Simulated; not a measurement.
# In2ZnTe4, a composed functional: a self-consistent calculation at fixed positions

Program: an electronic-structure code (development build), plane waves with its own PAW datasets. The cell is a known structure type with other elements put in, then strained and with its atoms displaced. It was generated, and needn't be a real material.

## Input

Lengths are in Å, energies in eV and positions fractional. Keys for the starting density, mixing and convergence are left out.

```yaml
crystal:
  lattice:
    - [-0.011056, 6.104767, -0.006276]
    - [6.10016, -0.011056, -0.000423]
    - [3.044983, 3.053247, -6.217381]
  atoms:
    - { symbol: In, position: [0.483508, 0.477214, 0.999512] }
    - { symbol: Zn, position: [0.011913, 0.98903, 0.998325] }
    - { symbol: In, position: [0.731679, 0.252927, 0.512592] }
    - { symbol: Te, position: [0.383923, 0.395803, 0.747662] }
    - { symbol: Te, position: [0.615551, 0.108477, 0.262578] }
    - { symbol: Te, position: [0.884322, 0.889965, 0.742057] }
    - { symbol: Te, position: [0.124226, 0.61609, 0.247374] }
kpoints:
  mp_grid: { grid: [4, 4, 3], shift: [0.0, 0.0, 0.5] }
magnetization:
  spin_polarized: false
scf:
  occupations: { method: fermi_dirac }
  lower_state_search: "off"
hamiltonian:
  pseudopotentials: { kind: paw }
  xc: { exchange: r2scan, correlation: pbesol }
basis:
  ecutwfc: 500
```

## Result

- Free energy: -42592.0804 eV per cell, -6084.5829 eV per atom (its zero depends on the PAW datasets)
- Energy extrapolated to zero smearing: -42592.0804 eV per cell
- Valence electrons: 102
- k-points at the start of the run: 26
- Spin: not polarised

Electrons near each atom are the smooth valence density's integral over a sphere (radii in Å: In 1.40, Zn 1.40, Te 1.40). The spheres may overlap, only waves up to 11 Å⁻¹ are summed, and the values aren't ionic charges.

| Atom | Electrons |
|---|---|
| In 1 | 11.65 |
| Zn 2 | 11.14 |
| In 3 | 11.63 |
| Te 4 | 14.36 |
| Te 5 | 14.21 |
| Te 6 | 14.22 |
| Te 7 | 14.27 |

Long-wave Fourier components of the smooth valence density, as its integral over the cell times exp(-iG·r), in electrons:

| h k l | d, Å | Re | Im |
|---|---|---|---|
| 0 0 1 | 6.214 | 9.04 | 1.02 |
| 1 0 1 | 5.484 | 0.35 | -13.0 |
| 0 1 1 | 5.476 | -0.23 | 9.61 |
| 0 1 0 | 5.476 | -0.09 | -10.5 |
| 1 0 0 | 5.475 | -1.76 | 8.08 |
| 1 -1 0 | 4.323 | 9.64 | -0.58 |
| 1 1 1 | 4.307 | 9.52 | 7.49 |
| 1 -1 1 | 3.551 | 26.0 | 41.9 |
| 1 -1 -1 | 3.546 | 26.1 | -42.9 |
| 1 1 2 | 3.543 | 24.8 | -41.0 |
| 1 1 0 | 3.537 | 27.2 | 45.3 |
| 1 0 2 | 3.431 | 0.54 | 5.32 |
| 0 1 2 | 3.427 | 1.08 | -8.27 |
| 0 1 -1 | 3.427 | -0.99 | 8.51 |

This state isn't known to be the ground state.
